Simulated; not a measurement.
# F6TiAgC, r2SCAN +U: a self-consistent calculation at fixed positions

Program: an electronic-structure code (development build), plane waves with its own PAW datasets. The cell is a crystal's, with a point defect. It was generated, and needn't be a real material.

## Input

Lengths are in Å, energies in eV and positions fractional. Keys for the starting density, mixing and convergence are left out.

```yaml
crystal:
  lattice:
    - [5.376029, 0.056059, 0.006545]
    - [-2.513952, 4.718854, 0.053053]
    - [2.704582, 1.698283, 5.088938]
  atoms:
    - { symbol: F, position: [0.846073, 0.718047, 0.732317] }
    - { symbol: F, position: [0.178264, 0.299923, 0.269962] }
    - { symbol: Ti, position: [0.015271, 0.519138, 0.490089], spin: 1.0 }
    - { symbol: F, position: [0.540555, 0.176286, 0.712465] }
    - { symbol: F, position: [0.454371, 0.838974, 0.262114] }
    - { symbol: F, position: [0.131432, 0.399147, 0.73115] }
    - { symbol: F, position: [0.867927, 0.622841, 0.277179] }
    - { symbol: Ag, position: [0.014586, 0.005696, 0.007234] }
    - { symbol: C, position: [0.432634, 0.285872, 0.349658] }
kpoints:
  mp_grid: { grid: [5, 4, 4], shift: [0.5, 0.0, 0.0] }
magnetization:
  spin_polarized: true
scf:
  occupations: { method: cold, width: 0.2764 }
hamiltonian:
  pseudopotentials: { kind: paw }
  xc: r2scan
  hubbard:
    sites: [{ species: Ti, l: d, u_eff: 5.91 }]
    projectors: all-electron-ortho-atomic
total_charge: 1
basis:
  ecutwfc: 500
```

## Result

- Free energy: -15215.4881 eV per cell, -1690.6098 eV per atom (its zero depends on the PAW datasets)
- Energy extrapolated to zero smearing: -15215.4651 eV per cell
- Valence electrons: 76
- k-points at the start of the run: 42
- Spin: collinear
- Total spin moment of the cell: about 0.0 μB

Electrons near each atom are the smooth valence density's integral over a sphere (radii in Å: F 0.96, Ti 1.40, Ag 1.40, C 1.06). The spheres may overlap, only waves up to 11 Å⁻¹ are summed, and the values aren't ionic charges. The spin moments are the program's own, from other spheres that don't overlap.

| Atom | Electrons | Spin moment, μB |
|---|---|---|
| F 1 | 6.66 | 0.01 |
| F 2 | 6.70 | 0.00 |
| Ti 3 | 11.21 | -0.01 |
| F 4 | 6.69 | 0.04 |
| F 5 | 6.71 | 0.02 |
| F 6 | 6.67 | 0.04 |
| F 7 | 6.71 | 0.03 |
| Ag 8 | 17.69 | 0.39 |
| C 9 | 2.85 | -0.30 |

Eigenvalues of the Hubbard occupation matrices (spin up; spin down):

- Ti 3 3d: 0.10 0.11 0.12 0.23 0.25; 0.10 0.12 0.12 0.24 0.25

Long-wave Fourier components of the smooth valence density, as its integral over the cell times exp(-iG·r), in electrons:

| h k l | d, Å | Re | Im |
|---|---|---|---|
| 0 0 1 | 5.066 | -0.32 | -3.40 |
| 1 0 1 | 4.562 | 2.12 | 1.55 |
| 0 1 0 | 4.490 | -0.48 | -1.48 |
| 1 -1 0 | 4.412 | 7.67 | -4.07 |
| 0 1 1 | 4.077 | 28.8 | 0.28 |
| 1 0 0 | 4.027 | 23.1 | -3.71 |
| 1 -1 1 | 3.887 | 25.4 | 0.00 |
| 1 0 2 | 2.983 | 18.7 | -0.96 |
| 1 -1 -1 | 2.955 | 15.6 | 2.56 |
| 0 1 -1 | 2.924 | 15.6 | 0.73 |
| 1 1 1 | 2.783 | 8.80 | -4.16 |
| 2 -1 1 | 2.685 | 1.04 | -2.68 |
| 1 -2 0 | 2.670 | 6.79 | 1.02 |
| 0 1 2 | 2.594 | 9.29 | -3.22 |

This state isn't known to be the ground state.
